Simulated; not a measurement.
# S4Nb2Na2, a composed functional: a self-consistent calculation at fixed positions

Program: an electronic-structure code (development build), plane waves with its own PAW datasets. The cell is strained, with displaced atoms. It was generated, and needn't be a real material. It carries a charge of -1 e.

## Input

Lengths are in Å, energies in eV and positions fractional. Keys for the starting density, mixing and convergence are left out.

```yaml
crystal:
  lattice:
    - [1.68885, 2.940047, 0.071461]
    - [-1.663676, 2.925513, 0.006887]
    - [0.278557, 0.195128, 14.268997]
  atoms:
    - { symbol: S, position: [0.312792, 0.347202, 0.128905] }
    - { symbol: S, position: [0.686835, 0.687691, 0.648611] }
    - { symbol: S, position: [0.344617, 0.347996, 0.361936] }
    - { symbol: S, position: [0.651536, 0.639686, 0.85883] }
    - { symbol: Nb, position: [0.033047, 0.028063, 0.245715] }
    - { symbol: Nb, position: [0.98393, 0.992515, 0.749912] }
    - { symbol: Na, position: [0.971186, 0.030094, 0.004371] }
    - { symbol: Na, position: [0.003523, 0.998585, 0.505645] }
kpoints:
  mp_grid: { grid: [6, 6, 2], shift: [0.5, 0.0, 0.5] }
magnetization:
  spin_polarized: false
scf:
  occupations: { method: fermi_dirac }
  lower_state_search: "off"
hamiltonian:
  pseudopotentials: { kind: paw }
  xc: { exchange: { rpw86: 0.83, b88: 0.17 }, correlation: pbe }
total_charge: -1
basis:
  ecutwfc: 420
```

## Result

- Free energy: -15819.7907 eV per cell, -1977.4738 eV per atom (its zero depends on the PAW datasets)
- Energy extrapolated to zero smearing: -15819.7470 eV per cell
- Valence electrons: 69
- k-points at the start of the run: 36
- Spin: not polarised

Electrons near each atom are the smooth valence density's integral over a sphere (radii in Å: S 1.32, Nb 1.40, Na 1.40). The spheres may overlap, only waves up to 11 Å⁻¹ are summed, and the values aren't ionic charges.

| Atom | Electrons |
|---|---|
| S 1 | 5.63 |
| S 2 | 5.74 |
| S 3 | 5.56 |
| S 4 | 5.64 |
| Nb 5 | 11.46 |
| Nb 6 | 11.72 |
| Na 7 | 8.52 |
| Na 8 | 8.43 |

Long-wave Fourier components of the smooth valence density, as the integral over the cell of the density times exp(-iG·r), in electrons:

| h k l | d, Å | Re | Im |
|---|---|---|---|
| 0 0 1 | 14.257 | 0.80 | 0.59 |
| 0 0 2 | 7.129 | -9.86 | -1.61 |
| 0 0 3 | 4.752 | -0.05 | -1.52 |
| 0 0 4 | 3.564 | 17.4 | -1.11 |
| 1 1 0 | 2.932 | 21.1 | -1.38 |
| 1 0 0 | 2.919 | 21.2 | 0.35 |
| 0 1 0 | 2.899 | 20.5 | -1.84 |
| 1 1 1 | 2.887 | 3.67 | -0.31 |
| 1 0 1 | 2.886 | -8.68 | 1.01 |
| 1 1 -1 | 2.857 | -2.65 | -0.78 |
| 0 1 -1 | 2.853 | 7.24 | -1.91 |
| 0 0 5 | 2.851 | -0.30 | -0.31 |
| 1 0 -1 | 2.834 | 8.30 | 0.86 |
| 0 1 1 | 2.830 | -8.01 | -1.26 |

This state isn't known to be the ground state.
